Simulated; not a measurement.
# ReO6Te2Rh, RPBE with spin-orbit coupling: a self-consistent calculation at fixed positions

Program: an electronic-structure code (development build), plane waves with its own PAW datasets. The cell is a known structure type with other elements put in, at an estimated volume. It was generated, and needn't be a real material.

## Input

Lengths are in Å, energies in eV and positions fractional. Keys for the starting density, mixing and convergence are left out.

```yaml
crystal:
  lattice:
    - [0.0, 5.658282, 0.0]
    - [5.658282, 0.0, 0.0]
    - [2.829141, 2.829141, -4.059894]
  atoms:
    - { symbol: Re, position: [0.5, 0.5, 0.0] }
    - { symbol: O, position: [0.257, 0.257, 0.486] }
    - { symbol: O, position: [0.743, 0.743, 0.514] }
    - { symbol: O, position: [0.2238, 0.2934, 0.0] }
    - { symbol: O, position: [0.2934, 0.7762, 0.0] }
    - { symbol: O, position: [0.7762, 0.7066, 0.0] }
    - { symbol: O, position: [0.7066, 0.2238, 0.0] }
    - { symbol: Te, position: [0.75, 0.25, 0.5] }
    - { symbol: Te, position: [0.25, 0.75, 0.5] }
    - { symbol: Rh, position: [0.0, 0.0, 0.0] }
kpoints:
  mp_grid: { grid: [4, 4, 5], shift: [0.5, 0.5, 0.5] }
magnetization:
  noncollinear: true
  spin_orbit: true
scf:
  occupations: { method: fermi_dirac }
hamiltonian:
  pseudopotentials: { kind: paw_fr }
  xc: rpbe
basis:
  ecutwfc: 420
```

## Result

- Free energy: -34707.2851 eV per cell, -3470.7285 eV per atom (its zero depends on the PAW datasets)
- Energy extrapolated to zero smearing: -34707.1661 eV per cell
- Valence electrons: 100
- k-points at the start of the run: 40
- Spin: spinor wavefunctions, with every site's spin moment under 0.01 μB

Electrons near each atom are the smooth valence density's integral over a sphere (radii in Å: Re 1.40, O 0.95, Te 1.40, Rh 1.40). The spheres may overlap, only waves up to 11 Å⁻¹ are summed, and the values aren't ionic charges.

| Atom | Electrons |
|---|---|
| Re 1 | 14.37 |
| O 2 | 5.61 |
| O 3 | 5.61 |
| O 4 | 5.63 |
| O 5 | 5.63 |
| O 6 | 5.63 |
| O 7 | 5.63 |
| Te 8 | 13.73 |
| Te 9 | 13.73 |
| Rh 10 | 16.31 |

Long-wave Fourier components of the smooth valence density, as its integral over the cell times exp(-iG·r), in electrons:

| h k l | d, Å | Re | Im |
|---|---|---|---|
| 0 1 0 | 4.642 | 0.89 | 0.00 |
| 0 1 1 | 4.642 | 0.89 | 0.00 |
| 1 0 0 | 4.642 | 0.89 | 0.00 |
| 1 0 1 | 4.642 | 0.89 | 0.00 |
| 0 0 1 | 4.060 | 10.3 | 0.00 |
| 1 1 1 | 4.001 | 9.45 | 0.00 |
| 1 -1 0 | 4.001 | 9.45 | 0.00 |
| 1 1 0 | 2.850 | 26.2 | 0.00 |
| 1 1 2 | 2.850 | 26.2 | 0.00 |
| 1 -1 1 | 2.850 | 26.2 | 0.00 |
| 1 -1 -1 | 2.850 | 26.2 | 0.00 |
| 0 2 1 | 2.829 | 28.4 | 0.00 |
| 2 0 1 | 2.829 | 28.4 | 0.00 |
| 0 1 2 | 2.442 | 2.61 | 0.00 |

This state isn't known to be the ground state.
